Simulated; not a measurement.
# N2FeSi2, a composed functional: a self-consistent calculation at fixed positions

Program: an electronic-structure code (development build), plane waves with its own PAW datasets. The cell is a known structure type with other elements put in, then strained and with its atoms displaced. It was generated, and needn't be a real material.

## Input

Lengths are in Å, energies in eV and positions fractional. Keys for the starting density, mixing and convergence are left out.

```yaml
crystal:
  lattice:
    - [0.058007, 3.721807, 0.019463]
    - [3.654298, 0.058007, 0.187376]
    - [1.640089, 1.867465, -4.042686]
  atoms:
    - { symbol: "N", position: [0.777914, 0.260835, 0.495125], spin: 0.0 }
    - { symbol: "N", position: [0.23235, 0.747689, 0.519897], spin: 0.0 }
    - { symbol: Fe, position: [0.005968, 0.007818, 0.002834], spin: 4.0 }
    - { symbol: Si, position: [0.404745, 0.397191, 0.262405], spin: 0.0 }
    - { symbol: Si, position: [0.573876, 0.608977, 0.755346], spin: 0.0 }
kpoints:
  mp_grid: { grid: [3, 3, 3], shift: [0, 0, 0] }
magnetization:
  spin_polarized: true
scf:
  occupations: { method: fermi_dirac }
hamiltonian:
  pseudopotentials: { kind: paw }
  xc: { exchange: pbe, correlation: pbe, exx: { coeff: 0.251 } }
basis:
  ecutwfc: 420
```

## Result

The hybrid ran on the mesh above. Its free energy and density were then corrected to a 5×5×4 mesh, by adding the change that a PBE run showed between the two meshes.

- Free energy: -6515.8573 eV per cell, -1303.1715 eV per atom (its zero depends on the PAW datasets)
- Valence electrons: 34
- k-points at the start of the run: 14
- Spin: collinear
- Total spin moment of the cell: about 3.4 μB

Electrons near each atom are the smooth valence density's integral over a sphere (radii in Å: N 1.02, Fe 1.40, Si 1.40). The spheres may overlap, only waves up to 11 Å⁻¹ are summed, and the values aren't ionic charges. The spin moments are the program's own, from other spheres that don't overlap.

| Atom | Electrons | Spin moment, μB |
|---|---|---|
| N 1 | 4.84 | 0.01 |
| N 2 | 4.87 | 0.01 |
| Fe 3 | 15.11 | 3.17 |
| Si 4 | 3.92 | 0.00 |
| Si 5 | 3.97 | -0.01 |

Long-wave Fourier components of the smooth valence density, as its integral over the cell times exp(-iG·r), in electrons:

| h k l | d, Å | Re | Im |
|---|---|---|---|
| 0 0 1 | 4.130 | 4.92 | 0.16 |
| 0 1 0 | 3.464 | 9.55 | -0.54 |
| 1 0 0 | 3.402 | 10.7 | -0.67 |
| 1 0 1 | 3.382 | 10.1 | -0.66 |
| 0 1 1 | 3.210 | 9.94 | -0.66 |
| 1 1 1 | 2.642 | 5.61 | -0.46 |
| 1 -1 0 | 2.562 | 5.55 | 0.26 |
| 0 1 -1 | 2.313 | 10.5 | -0.29 |
| 1 1 0 | 2.312 | 15.0 | -1.13 |
| 1 -1 1 | 2.245 | 14.4 | -0.33 |
| 1 0 -1 | 2.222 | 8.24 | -0.20 |
| 1 0 2 | 2.204 | 9.38 | -0.68 |
| 1 1 2 | 2.148 | 13.6 | -1.84 |
| 1 -1 -1 | 2.115 | 13.5 | 0.45 |

This state isn't known to be the ground state.
